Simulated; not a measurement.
# B12O2, r2SCAN: a self-consistent calculation at fixed positions

Program: an electronic-structure code (development build), plane waves with its own PAW datasets. The cell is strained, with displaced atoms. It was generated, and needn't be a real material.

## Input

Lengths are in Å, energies in eV and positions fractional. Keys for the starting density, mixing and convergence are left out.

```yaml
crystal:
  lattice:
    - [2.741785, 1.583749, 4.186242]
    - [-2.744082, 1.585132, 4.187225]
    - [5.0e-05, -3.170798, 4.18746]
  atoms:
    - { symbol: B, position: [0.810316, 0.322449, 0.787199] }
    - { symbol: B, position: [0.806492, 0.809548, 0.303513] }
    - { symbol: B, position: [0.332777, 0.814423, 0.788889] }
    - { symbol: B, position: [0.19862, 0.670915, 0.204386] }
    - { symbol: B, position: [0.677109, 0.204155, 0.203058] }
    - { symbol: B, position: [0.206279, 0.198648, 0.681666] }
    - { symbol: B, position: [0.006168, 0.648412, 0.996611] }
    - { symbol: B, position: [0.980375, 0.998702, 0.652117] }
    - { symbol: B, position: [0.661398, 0.985664, 0.986737] }
    - { symbol: B, position: [0.995939, 0.332712, 0.012866] }
    - { symbol: B, position: [0.348706, 0.996753, 0.01145] }
    - { symbol: B, position: [0.991381, 0.993701, 0.352078] }
    - { symbol: O, position: [0.384379, 0.37352, 0.371135] }
    - { symbol: O, position: [0.622275, 0.635461, 0.611641] }
kpoints:
  mp_grid: { grid: [4, 4, 4], shift: [0.0, 0.0, 0.0] }
magnetization:
  spin_polarized: false
scf:
  occupations: { method: fermi_dirac, width: 0.029 }
  lower_state_search: "off"
hamiltonian:
  pseudopotentials: { kind: paw }
  xc: r2scan
basis:
  ecutwfc: 500
```

## Result

- Free energy: -3019.5252 eV per cell, -215.6804 eV per atom (its zero depends on the PAW datasets)
- Energy extrapolated to zero smearing: -3019.5252 eV per cell
- Valence electrons: 48
- k-points at the start of the run: 36
- Spin: not polarised

Electrons near each atom are the smooth valence density's integral over a sphere (radii in Å: B 1.15, O 0.95). The spheres may overlap, only waves up to 11 Å⁻¹ are summed, and the values aren't ionic charges.

| Atom | Electrons |
|---|---|
| B 1 | 3.51 |
| B 2 | 3.76 |
| B 3 | 3.69 |
| B 4 | 3.70 |
| B 5 | 3.84 |
| B 6 | 3.65 |
| B 7 | 3.39 |
| B 8 | 3.44 |
| B 9 | 3.50 |
| B 10 | 3.48 |
| B 11 | 3.47 |
| B 12 | 3.58 |
| O 13 | 5.99 |
| O 14 | 5.94 |

Long-wave Fourier components of the smooth valence density, as its integral over the cell times exp(-iG·r), in electrons:

| h k l | d, Å | Re | Im |
|---|---|---|---|
| 0 0 1 | 4.448 | -0.82 | -0.49 |
| 0 1 0 | 4.446 | 0.15 | 0.26 |
| 1 0 0 | 4.443 | -0.62 | 0.57 |
| 1 1 1 | 4.187 | 9.75 | -0.55 |
| 1 1 0 | 3.791 | 1.66 | 0.19 |
| 0 1 1 | 3.790 | 1.73 | 0.39 |
| 1 0 1 | 3.790 | 2.29 | -0.25 |
| 0 1 -1 | 2.745 | 5.52 | -0.76 |
| 1 0 -1 | 2.744 | 5.65 | -0.43 |
| 1 -1 0 | 2.743 | 5.60 | 0.48 |
| 1 1 2 | 2.621 | -11.9 | -0.59 |
| 1 2 1 | 2.620 | -12.0 | -0.14 |
| 2 1 1 | 2.619 | -11.6 | -0.18 |
| 1 1 -1 | 2.336 | -10.3 | 0.52 |

This state isn't known to be the ground state.
